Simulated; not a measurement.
# H6Cs2Be2, HSE06: a self-consistent calculation at fixed positions

Program: an electronic-structure code (development build), plane waves with its own PAW datasets. The cell is strained, with displaced atoms. It was generated, and needn't be a real material.

## Input

Lengths are in Å, energies in eV and positions fractional. Keys for the starting density, mixing and convergence are left out.

```yaml
crystal:
  lattice:
    - [5.036304, -0.005641, -0.007869]
    - [-0.006569, 5.824961, -0.018528]
    - [-2.403107, -0.020615, 7.331051]
  atoms:
    - { symbol: H, position: [0.876592, 0.260259, 0.638119] }
    - { symbol: H, position: [0.094104, 0.777983, 0.343422] }
    - { symbol: Cs, position: [0.190457, 0.751768, 0.766485] }
    - { symbol: Cs, position: [0.857529, 0.242142, 0.230882] }
    - { symbol: H, position: [0.699713, 0.464768, 0.834836] }
    - { symbol: H, position: [0.282542, 0.936711, 0.16568] }
    - { symbol: H, position: [0.321702, 0.539872, 0.198326] }
    - { symbol: H, position: [0.741181, 0.068103, 0.827406] }
    - { symbol: Be, position: [0.802857, 0.24661, 0.778629] }
    - { symbol: Be, position: [0.244708, 0.731314, 0.249392] }
kpoints:
  mp_grid: { grid: [2, 2, 2], shift: [0, 0, 0] }
magnetization:
  spin_polarized: false
scf:
  occupations: { method: fermi_dirac }
hamiltonian:
  pseudopotentials: { kind: paw }
  xc: hse06
basis:
  ecutwfc: 420
```

## Result

The hybrid ran on the mesh above. Its free energy and density were then corrected to a 4×3×3 mesh, by adding the change that a PBE run showed between the two meshes.

- Free energy: -11632.9211 eV per cell, -1163.2921 eV per atom (its zero depends on the PAW datasets)
- Valence electrons: 28
- k-points at the start of the run: 8
- Spin: not polarised

Electrons near each atom are the smooth valence density's integral over a sphere (radii in Å: H 0.66, Cs 1.40, Be 1.31). The spheres may overlap, only waves up to 11 Å⁻¹ are summed, and the values aren't ionic charges.

| Atom | Electrons |
|---|---|
| H 1 | 0.76 |
| H 2 | 0.77 |
| Cs 3 | 6.69 |
| Cs 4 | 6.69 |
| H 5 | 0.68 |
| H 6 | 0.71 |
| H 7 | 0.75 |
| H 8 | 0.80 |
| Be 9 | 2.62 |
| Be 10 | 2.60 |

Long-wave Fourier components of the smooth valence density, as its integral over the cell times exp(-iG·r), in electrons:

| h k l | d, Å | Re | Im |
|---|---|---|---|
| 0 0 1 | 7.327 | 2.55 | -0.18 |
| 0 1 0 | 5.825 | 0.25 | -0.02 |
| 1 0 0 | 4.783 | 6.55 | -0.64 |
| 1 0 -1 | 4.742 | -3.46 | 1.20 |
| 0 1 -1 | 4.574 | 5.91 | -0.01 |
| 0 1 1 | 4.546 | -5.64 | -0.32 |
| 1 -1 0 | 3.704 | -10.6 | 1.36 |
| 1 1 0 | 3.689 | 12.0 | -1.21 |
| 1 1 -1 | 3.678 | 3.60 | -0.77 |
| 1 -1 -1 | 3.677 | -3.87 | 1.05 |
| 0 0 2 | 3.664 | -12.6 | 0.24 |
| 1 0 1 | 3.531 | 0.25 | -0.51 |
| 1 0 -2 | 3.482 | -3.39 | 0.96 |
| 0 1 -2 | 3.110 | 2.00 | -0.18 |

This state isn't known to be the ground state.
